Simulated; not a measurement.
# InAg2La, PBE: a self-consistent calculation at fixed positions

Program: an electronic-structure code (development build), plane waves with its own PAW datasets. The cell is a known structure type with other elements put in, then strained and with its atoms displaced. It was generated, and needn't be a real material.

## Input

Lengths are in Å, energies in eV and positions fractional. Keys for the starting density, mixing and convergence are left out.

```yaml
crystal:
  lattice:
    - [-0.147274, 3.56298, 3.408267]
    - [3.526344, -0.171366, 3.432359]
    - [3.527965, 3.588693, -0.172987]
  atoms:
    - { symbol: In, position: [0.522668, 0.512441, 0.462104] }
    - { symbol: Ag, position: [0.244953, 0.25818, 0.253035] }
    - { symbol: Ag, position: [0.747818, 0.785077, 0.703387] }
    - { symbol: La, position: [0.018107, 0.98094, 0.994114] }
kpoints:
  mp_grid: { grid: [4, 4, 4], shift: [0.0, 0.5, 0.0] }
magnetization:
  spin_polarized: false
scf:
  occupations: { method: fermi_dirac }
  lower_state_search: "off"
hamiltonian:
  pseudopotentials: { kind: paw }
  xc: pbe
basis:
  ecutwfc: 420
```

## Result

- Free energy: -27030.3568 eV per cell, -6757.5892 eV per atom (its zero depends on the PAW datasets)
- Energy extrapolated to zero smearing: -27030.3266 eV per cell
- Valence electrons: 62
- k-points at the start of the run: 32
- Spin: not polarised

Electrons near each atom are the smooth valence density's integral over a sphere (radii in Å: In 1.40, Ag 1.40, La 1.40). The spheres may overlap, only waves up to 11 Å⁻¹ are summed, and the values aren't ionic charges.

| Atom | Electrons |
|---|---|
| In 1 | 11.45 |
| Ag 2 | 18.11 |
| Ag 3 | 18.11 |
| La 4 | 8.26 |

Long-wave Fourier components of the smooth valence density, as the integral over the cell of the density times exp(-iG·r), in electrons:

| h k l | d, Å | Re | Im |
|---|---|---|---|
| 0 0 1 | 4.221 | -7.77 | -2.70 |
| 0 1 0 | 4.211 | -0.80 | 1.16 |
| 1 0 0 | 4.177 | -3.02 | 0.66 |
| 1 1 1 | 3.954 | -1.58 | 0.14 |
| 1 0 1 | 3.655 | -13.8 | -4.08 |
| 0 1 1 | 3.596 | -14.5 | 2.18 |
| 1 1 0 | 3.500 | -14.3 | 1.31 |
| 1 -1 0 | 2.619 | 31.8 | 2.45 |
| 0 1 -1 | 2.602 | 30.2 | -7.68 |
| 1 0 -1 | 2.565 | 30.5 | -5.31 |
| 1 1 2 | 2.511 | 29.7 | 5.20 |
| 2 1 1 | 2.460 | 29.9 | 0.04 |
| 1 2 1 | 2.455 | 29.8 | -2.33 |
| 1 -1 1 | 2.244 | -7.59 | -2.67 |

This state isn't known to be the ground state.
